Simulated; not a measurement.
# Ag5Ba2GdS6, PBE: a self-consistent calculation at fixed positions

Program: an electronic-structure code (development build), plane waves with its own PAW datasets. The cell is a known structure type with other elements put in, then strained and with its atoms displaced. It was generated, and needn't be a real material.

## Input

Lengths are in Å, energies in eV and positions fractional. Keys for the starting density, mixing and convergence are left out.

```yaml
crystal:
  lattice:
    - [0.005339, 4.258648, -0.022494]
    - [6.929657, -2.120544, -0.003008]
    - [0.960134, 0.060618, -11.210986]
  atoms:
    - { symbol: Ag, position: [0.002247, 0.042706, 0.748494] }
    - { symbol: Ag, position: [0.996777, 0.95963, 0.249408] }
    - { symbol: Ag, position: [0.996031, 0.976033, 0.996428] }
    - { symbol: Ba, position: [0.274524, 0.492226, 0.294229] }
    - { symbol: Ba, position: [0.75156, 0.505785, 0.687898] }
    - { symbol: Gd, position: [0.497475, 0.990475, 0.481096] }
    - { symbol: S, position: [0.151088, 0.304862, 0.89967] }
    - { symbol: S, position: [0.858107, 0.696779, 0.111365] }
    - { symbol: S, position: [0.111631, 0.245795, 0.545453] }
    - { symbol: S, position: [0.885106, 0.746222, 0.441392] }
    - { symbol: Ag, position: [0.329246, 0.704105, 0.981641] }
    - { symbol: Ag, position: [0.670036, 0.31574, 0.044597] }
    - { symbol: S, position: [0.405019, 0.818842, 0.735354] }
    - { symbol: S, position: [0.583324, 0.16425, 0.227553] }
kpoints:
  mp_grid: { grid: [5, 3, 2], shift: [0.0, 0.0, 0.0] }
magnetization:
  spin_polarized: false
scf:
  occupations: { method: fermi_dirac }
  lower_state_search: "off"
hamiltonian:
  pseudopotentials: { kind: paw }
  xc: pbe
basis:
  ecutwfc: 420
```

## Result

- Free energy: -64602.8998 eV per cell, -4614.4928 eV per atom (its zero depends on the PAW datasets)
- Energy extrapolated to zero smearing: -64602.4347 eV per cell
- Valence electrons: 169
- k-points at the start of the run: 16
- Spin: not polarised

Electrons near each atom are the smooth valence density's integral over a sphere (radii in Å: Ag 1.40, Ba 1.40, Gd 1.40, S 1.32). The spheres may overlap, only waves up to 11 Å⁻¹ are summed, and the values aren't ionic charges.

| Atom | Electrons |
|---|---|
| Ag 1 | 18.04 |
| Ag 2 | 18.17 |
| Ag 3 | 18.26 |
| Ba 4 | 7.36 |
| Ba 5 | 7.35 |
| Gd 6 | 15.76 |
| S 7 | 5.31 |
| S 8 | 5.54 |
| S 9 | 5.33 |
| S 10 | 5.40 |
| Ag 11 | 18.00 |
| Ag 12 | 18.14 |
| S 13 | 5.28 |
| S 14 | 5.49 |

Long-wave Fourier components of the smooth valence density, as its integral over the cell times exp(-iG·r), in electrons:

| h k l | d, Å | Re | Im |
|---|---|---|---|
| 0 0 1 | 11.209 | 29.7 | -5.59 |
| 0 1 0 | 6.906 | 40.5 | 4.22 |
| 0 1 1 | 6.123 | -5.21 | 1.64 |
| 0 1 -1 | 5.663 | -9.57 | 2.02 |
| 0 0 2 | 5.604 | 17.8 | -4.22 |
| 0 1 2 | 4.551 | -15.3 | 10.5 |
| 0 1 -2 | 4.177 | 1.84 | -1.10 |
| 1 0 0 | 4.071 | 21.0 | -0.08 |
| 1 -1 0 | 4.068 | 15.2 | -2.42 |
| 1 0 1 | 3.872 | 16.7 | 3.25 |
| 1 -1 -1 | 3.843 | 17.5 | -5.13 |
| 1 -1 1 | 3.805 | -5.48 | -1.08 |
| 1 0 -1 | 3.783 | 5.88 | -3.59 |
| 0 0 3 | 3.736 | 26.7 | -8.25 |

This state isn't known to be the ground state.
